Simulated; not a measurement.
# Cr4S8Cd2Be, a composed functional: a self-consistent calculation at fixed positions

Program: an electronic-structure code (development build), plane waves with its own PAW datasets. The cell is a crystal's, with a point defect. It was generated, and needn't be a real material.

## Input

Lengths are in Å, energies in eV and positions fractional. Keys for the starting density, mixing and convergence are left out.

```yaml
crystal:
  lattice:
    - [0.054939, 5.28757, 5.185925]
    - [5.234164, 0.046727, 5.194137]
    - [5.287178, 5.348795, -0.006286]
  atoms:
    - { symbol: Cr, position: [0.606653, 0.641084, 0.626285] }
    - { symbol: Cr, position: [0.139912, 0.614463, 0.617021] }
    - { symbol: Cr, position: [0.647265, 0.619122, 0.13093] }
    - { symbol: Cr, position: [0.600803, 0.142141, 0.638157] }
    - { symbol: S, position: [0.377355, 0.395357, 0.395822] }
    - { symbol: S, position: [0.410301, 0.866326, 0.85289] }
    - { symbol: S, position: [0.390006, 0.392393, 0.832121] }
    - { symbol: S, position: [0.867508, 0.414617, 0.844973] }
    - { symbol: S, position: [0.838635, 0.407115, 0.382207] }
    - { symbol: S, position: [0.846146, 0.880179, 0.840159] }
    - { symbol: S, position: [0.418901, 0.826892, 0.374297] }
    - { symbol: S, position: [0.872199, 0.841137, 0.416163] }
    - { symbol: Cd, position: [0.984448, 0.019944, 0.996655] }
    - { symbol: Cd, position: [0.268049, 0.233466, 0.251298] }
    - { symbol: Be, position: [0.090131, 0.610761, 0.279753] }
kpoints:
  mp_grid: { grid: [3, 3, 3], shift: [0.0, 0.5, 0.0] }
magnetization:
  spin_polarized: false
scf:
  occupations: { method: fermi_dirac }
  lower_state_search: "off"
hamiltonian:
  pseudopotentials: { kind: paw }
  xc:
    exchange: { pbe: { weight: 1.0, kappa: 0.574, mu: 0.1422 } }
    correlation: { pbe: { weight: 1.0, beta: 0.0879 } }
basis:
  ecutwfc: 420
```

## Result

- Free energy: -36905.9756 eV per cell, -2460.3984 eV per atom (its zero depends on the PAW datasets)
- Energy extrapolated to zero smearing: -36905.5412 eV per cell
- Valence electrons: 146
- k-points at the start of the run: 14
- Spin: not polarised

Electrons near each atom are the smooth valence density's integral over a sphere (radii in Å: Cr 1.40, S 1.32, Cd 1.40, Be 1.31). The spheres may overlap, only waves up to 11 Å⁻¹ are summed, and the values aren't ionic charges.

| Atom | Electrons |
|---|---|
| Cr 1 | 13.38 |
| Cr 2 | 13.31 |
| Cr 3 | 13.22 |
| Cr 4 | 13.26 |
| S 5 | 5.43 |
| S 6 | 5.29 |
| S 7 | 5.36 |
| S 8 | 5.33 |
| S 9 | 5.32 |
| S 10 | 5.29 |
| S 11 | 5.39 |
| S 12 | 5.45 |
| Cd 13 | 18.83 |
| Cd 14 | 18.85 |
| Be 15 | 2.02 |

Long-wave Fourier components of the smooth valence density, as its integral over the cell times exp(-iG·r), in electrons:

| h k l | d, Å | Re | Im |
|---|---|---|---|
| 0 0 1 | 6.096 | -4.50 | 3.02 |
| 1 1 1 | 6.086 | -2.01 | -0.98 |
| 0 1 0 | 6.016 | -4.32 | 1.80 |
| 1 0 0 | 6.003 | -6.04 | 2.52 |
| 1 0 1 | 5.294 | 3.10 | 2.74 |
| 0 1 1 | 5.232 | 5.53 | -2.92 |
| 1 1 0 | 5.193 | -3.25 | 0.69 |
| 1 1 2 | 3.760 | 31.5 | 0.57 |
| 0 1 -1 | 3.712 | 30.5 | -4.13 |
| 2 1 1 | 3.702 | 31.0 | -4.79 |
| 1 2 1 | 3.687 | 29.9 | 1.96 |
| 1 0 -1 | 3.685 | 30.5 | 6.10 |
| 1 -1 0 | 3.684 | 29.7 | 0.25 |
| 1 0 2 | 3.204 | 28.9 | 27.0 |

This state isn't known to be the ground state.
